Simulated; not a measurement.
# NaBeH3, PBE: a self-consistent calculation at fixed positions

Program: an electronic-structure code (development build), plane waves with its own PAW datasets. The cell matches entry 4343940 of the Crystallography Open Database, at 0.975 times its volume per atom.

## Input

Lengths are in Å, energies in eV and positions fractional. Keys for the starting density, mixing and convergence are left out.

```yaml
crystal:
  lattice:
    - [3.238249, 0.0, 0.0]
    - [0.0, 3.238249, 0.0]
    - [0.0, 0.0, 3.238249]
  atoms:
    - { symbol: Na, position: [0.5, 0.5, 0.5] }
    - { symbol: Be, position: [0.0, 0.0, 0.0] }
    - { symbol: H, position: [0.0, 0.0, 0.5] }
    - { symbol: H, position: [0.5, 0.0, 0.0] }
    - { symbol: H, position: [0.0, 0.5, 0.0] }
kpoints:
  mp_grid: { grid: [6, 6, 6], shift: [0.5, 0.5, 0.5] }
magnetization:
  spin_polarized: false
scf:
  occupations: { method: methfessel_paxton, width: 0.0278 }
  lower_state_search: "off"
hamiltonian:
  pseudopotentials: { kind: paw }
  xc: pbe
basis:
  ecutwfc: 420
```

## Result

- Free energy: -1626.9842 eV per cell, -325.3968 eV per atom (its zero depends on the PAW datasets)
- Energy extrapolated to zero smearing: -1626.9842 eV per cell
- Valence electrons: 14
- k-points at the start of the run: 10
- Spin: not polarised

Electrons near each atom are the smooth valence density's integral over a sphere (radii in Å: Na 1.40, Be 1.31, H 0.66). The spheres may overlap, only waves up to 11 Å⁻¹ are summed, and the values aren't ionic charges.

| Atom | Electrons |
|---|---|
| Na 1 | 8.52 |
| Be 2 | 2.30 |
| H 3 | 0.72 |
| H 4 | 0.72 |
| H 5 | 0.72 |

Long-wave Fourier components of the smooth valence density, as its integral over the cell times exp(-iG·r), in electrons:

| h k l | d, Å | Re | Im |
|---|---|---|---|
| 0 0 1 | 3.238 | -5.42 | 0.00 |
| 0 1 0 | 3.238 | -5.42 | 0.00 |
| 1 0 0 | 3.238 | -5.42 | 0.00 |
| 0 1 1 | 2.290 | 5.40 | 0.00 |
| 0 1 -1 | 2.290 | 5.40 | 0.00 |
| 1 0 1 | 2.290 | 5.40 | 0.00 |
| 1 0 -1 | 2.290 | 5.40 | 0.00 |
| 1 1 0 | 2.290 | 5.40 | 0.00 |
| 1 -1 0 | 2.290 | 5.40 | 0.00 |
| 1 1 1 | 1.870 | -6.39 | 0.00 |
| 1 1 -1 | 1.870 | -6.39 | 0.00 |
| 1 -1 1 | 1.870 | -6.39 | 0.00 |
| 1 -1 -1 | 1.870 | -6.39 | 0.00 |
| 0 0 2 | 1.619 | 5.36 | 0.00 |

This state isn't known to be the ground state.
